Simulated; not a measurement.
# Au4Sn4Ca4, r2SCAN: a self-consistent calculation at fixed positions

Program: an electronic-structure code (development build), plane waves with its own PAW datasets. The cell is a known structure type with other elements put in, at an estimated volume. It was generated, and needn't be a real material.

## Input

Lengths are in Å, energies in eV and positions fractional. Keys for the starting density, mixing and convergence are left out.

```yaml
crystal:
  lattice:
    - [7.63088, 0.0, 0.0]
    - [0.0, 8.255559, 0.0]
    - [0.0, 0.0, 4.623848]
  atoms:
    - { symbol: Au, position: [0.2067, 0.3697, 0.25] }
    - { symbol: Au, position: [0.7933, 0.6303, 0.75] }
    - { symbol: Au, position: [0.7067, 0.1303, 0.25] }
    - { symbol: Au, position: [0.2933, 0.8697, 0.75] }
    - { symbol: Sn, position: [0.342, 0.0597, 0.25] }
    - { symbol: Sn, position: [0.658, 0.9403, 0.75] }
    - { symbol: Sn, position: [0.842, 0.4403, 0.25] }
    - { symbol: Sn, position: [0.158, 0.5597, 0.75] }
    - { symbol: Ca, position: [0.489, 0.664, 0.25] }
    - { symbol: Ca, position: [0.511, 0.336, 0.75] }
    - { symbol: Ca, position: [0.989, 0.836, 0.25] }
    - { symbol: Ca, position: [0.011, 0.164, 0.75] }
kpoints:
  mp_grid: { grid: [3, 2, 4], shift: [0.5, 0.0, 0.0] }
magnetization:
  spin_polarized: false
scf:
  occupations: { method: fermi_dirac }
  lower_state_search: "off"
hamiltonian:
  pseudopotentials: { kind: paw }
  xc: r2scan
basis:
  ecutwfc: 500
```

## Result

- Free energy: -84103.9320 eV per cell, -7008.6610 eV per atom (its zero depends on the PAW datasets)
- Energy extrapolated to zero smearing: -84103.8748 eV per cell
- Valence electrons: 172
- k-points at the start of the run: 12
- Spin: not polarised

Electrons near each atom are the smooth valence density's integral over a sphere (radii in Å: Au 1.40, Sn 1.40, Ca 1.40). The spheres may overlap, only waves up to 11 Å⁻¹ are summed, and the values aren't ionic charges.

| Atom | Electrons |
|---|---|
| Au 1 | 17.94 |
| Au 2 | 17.94 |
| Au 3 | 17.94 |
| Au 4 | 17.94 |
| Sn 5 | 12.30 |
| Sn 6 | 12.30 |
| Sn 7 | 12.30 |
| Sn 8 | 12.30 |
| Ca 9 | 8.39 |
| Ca 10 | 8.39 |
| Ca 11 | 8.39 |
| Ca 12 | 8.39 |

Long-wave Fourier components of the smooth valence density, as its integral over the cell times exp(-iG·r), in electrons:

| h k l | d, Å | Re | Im |
|---|---|---|---|
| 1 1 0 | 5.604 | -19.3 | 0.00 |
| 1 -1 0 | 5.604 | -19.3 | 0.00 |
| 0 2 0 | 4.128 | 12.8 | 0.00 |
| 0 1 1 | 4.034 | -33.5 | 0.00 |
| 0 1 -1 | 4.034 | 33.5 | 0.00 |
| 2 0 0 | 3.815 | -37.7 | 0.00 |
| 1 2 0 | 3.631 | 29.2 | 0.00 |
| 1 -2 0 | 3.631 | -29.2 | 0.00 |
| 1 1 1 | 3.567 | 7.10 | 0.00 |
| 1 1 -1 | 3.567 | -7.10 | 0.00 |
| 1 -1 1 | 3.567 | 7.10 | 0.00 |
| 1 -1 -1 | 3.567 | -7.10 | 0.00 |
| 2 1 0 | 3.463 | -10.6 | 0.00 |
| 2 -1 0 | 3.463 | 10.6 | 0.00 |

This state isn't known to be the ground state.
